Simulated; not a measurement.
# Os2Si2La, revPBE: a self-consistent calculation at fixed positions

Program: an electronic-structure code (development build), plane waves with its own PAW datasets. The cell matches entry 1538243 of the Crystallography Open Database, at 1.006 times its volume per atom.

## Input

Lengths are in Å, energies in eV and positions fractional. Keys for the starting density, mixing and convergence are left out.

```yaml
crystal:
  lattice:
    - [-2.10385028, 2.10385028, 5.04027318]
    - [2.10385028, -2.10385028, 5.04027318]
    - [2.10385028, 2.10385028, -5.04027318]
  atoms:
    - { symbol: Os, position: [0.75, 0.25, 0.5] }
    - { symbol: Os, position: [0.25, 0.75, 0.5] }
    - { symbol: Si, position: [0.375, 0.375, 0.0] }
    - { symbol: Si, position: [0.625, 0.625, 0.0] }
    - { symbol: La, position: [0.0, 0.0, 0.0] }
kpoints:
  mp_grid: { grid: [5, 5, 6], shift: [0.5, 0.5, 0.0] }
magnetization:
  spin_polarized: false
scf:
  occupations: { method: fermi_dirac }
  lower_state_search: "off"
hamiltonian:
  pseudopotentials: { kind: paw }
  xc: revpbe
basis:
  ecutwfc: 420
```

## Result

- Free energy: -30324.1622 eV per cell, -6064.8324 eV per atom (its zero depends on the PAW datasets)
- Energy extrapolated to zero smearing: -30324.1116 eV per cell
- Valence electrons: 51
- k-points at the start of the run: 48
- Spin: not polarised

Electrons near each atom are the smooth valence density's integral over a sphere (radii in Å: Os 1.40, Si 1.40, La 1.40). The spheres may overlap, only waves up to 11 Å⁻¹ are summed, and the values aren't ionic charges.

| Atom | Electrons |
|---|---|
| Os 1 | 15.00 |
| Os 2 | 15.00 |
| Si 3 | 3.91 |
| Si 4 | 3.91 |
| La 5 | 8.27 |

Long-wave Fourier components of the smooth valence density, as its integral over the cell times exp(-iG·r), in electrons:

| h k l | d, Å | Re | Im |
|---|---|---|---|
| 1 1 -1 | 5.040 | -18.6 | 0.00 |
| 0 1 0 | 3.883 | 3.15 | 0.00 |
| 0 1 -1 | 3.883 | 3.15 | 0.00 |
| 1 0 0 | 3.883 | 3.15 | 0.00 |
| 1 0 -1 | 3.883 | 3.15 | 0.00 |
| 0 0 1 | 2.975 | -12.0 | 0.00 |
| 1 -1 0 | 2.975 | -12.0 | 0.00 |
| 1 2 -2 | 2.626 | 4.06 | 0.00 |
| 1 2 -1 | 2.626 | 4.06 | 0.00 |
| 2 1 -2 | 2.626 | 4.06 | 0.00 |
| 2 1 -1 | 2.626 | 4.06 | 0.00 |
| 0 2 -1 | 2.562 | 18.0 | 0.00 |
| 1 1 0 | 2.562 | 18.0 | 0.00 |
| 1 1 -2 | 2.562 | 18.0 | 0.00 |

This state isn't known to be the ground state.
